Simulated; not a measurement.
# Hf2H2Br2, a composed functional: a self-consistent calculation at fixed positions

Program: an electronic-structure code (development build), plane waves with its own PAW datasets. The cell is a known structure type with other elements put in, then strained and with its atoms displaced. It was generated, and needn't be a real material.

## Input

Lengths are in Å, energies in eV and positions fractional. Keys for the starting density, mixing and convergence are left out.

```yaml
crystal:
  lattice:
    - [3.878289, 0.019327, 0.031254]
    - [0.019327, 4.14643, 0.0469]
    - [0.053559, 0.080372, 6.825988]
  atoms:
    - { symbol: Hf, position: [0.019061, 0.489073, 0.164413] }
    - { symbol: Hf, position: [0.480859, 0.00676, 0.855853] }
    - { symbol: H, position: [0.01067, 0.999308, 0.993635] }
    - { symbol: H, position: [0.503114, 0.504939, 0.001196] }
    - { symbol: Br, position: [0.994824, 0.504672, 0.668614] }
    - { symbol: Br, position: [0.523308, 0.004734, 0.324245] }
kpoints:
  mp_grid: { grid: [5, 4, 3], shift: [0.5, 0.0, 0.5] }
magnetization:
  spin_polarized: false
scf:
  occupations: { method: fermi_dirac, width: 0.0143 }
  lower_state_search: "off"
hamiltonian:
  pseudopotentials: { kind: paw }
  xc: { exchange: rpw86, correlation: lyp }
basis:
  ecutwfc: 420
```

## Result

- Free energy: -37229.8801 eV per cell, -6204.9800 eV per atom (its zero depends on the PAW datasets)
- Energy extrapolated to zero smearing: -37229.8780 eV per cell
- Valence electrons: 68
- k-points at the start of the run: 31
- Spin: not polarised

Electrons near each atom are the smooth valence density's integral over a sphere (radii in Å: Hf 1.40, H 0.66, Br 1.40). The spheres may overlap, only waves up to 11 Å⁻¹ are summed, and the values aren't ionic charges.

| Atom | Electrons |
|---|---|
| Hf 1 | 23.77 |
| Hf 2 | 23.78 |
| H 3 | 0.70 |
| H 4 | 0.69 |
| Br 5 | 6.09 |
| Br 6 | 6.12 |

Long-wave Fourier components of the smooth valence density, as its integral over the cell times exp(-iG·r), in electrons:

| h k l | d, Å | Re | Im |
|---|---|---|---|
| 0 0 1 | 6.824 | 23.1 | -1.77 |
| 0 1 0 | 4.146 | 0.00 | -2.27 |
| 1 0 0 | 3.878 | 0.07 | -4.15 |
| 0 1 1 | 3.580 | 1.48 | 23.7 |
| 0 1 -1 | 3.507 | 2.84 | -25.9 |
| 0 0 2 | 3.412 | -15.3 | 1.56 |
| 1 0 1 | 3.394 | -1.89 | -27.2 |
| 1 0 -1 | 3.349 | -2.27 | 21.2 |
| 1 1 0 | 2.845 | -37.1 | -0.09 |
| 1 -1 0 | 2.819 | -36.4 | 0.52 |
| 0 1 2 | 2.665 | 3.41 | 34.0 |
| 1 1 1 | 2.652 | -12.5 | 0.60 |
| 1 -1 -1 | 2.609 | -19.0 | -1.28 |
| 0 1 -2 | 2.605 | 3.75 | -31.9 |

This state isn't known to be the ground state.
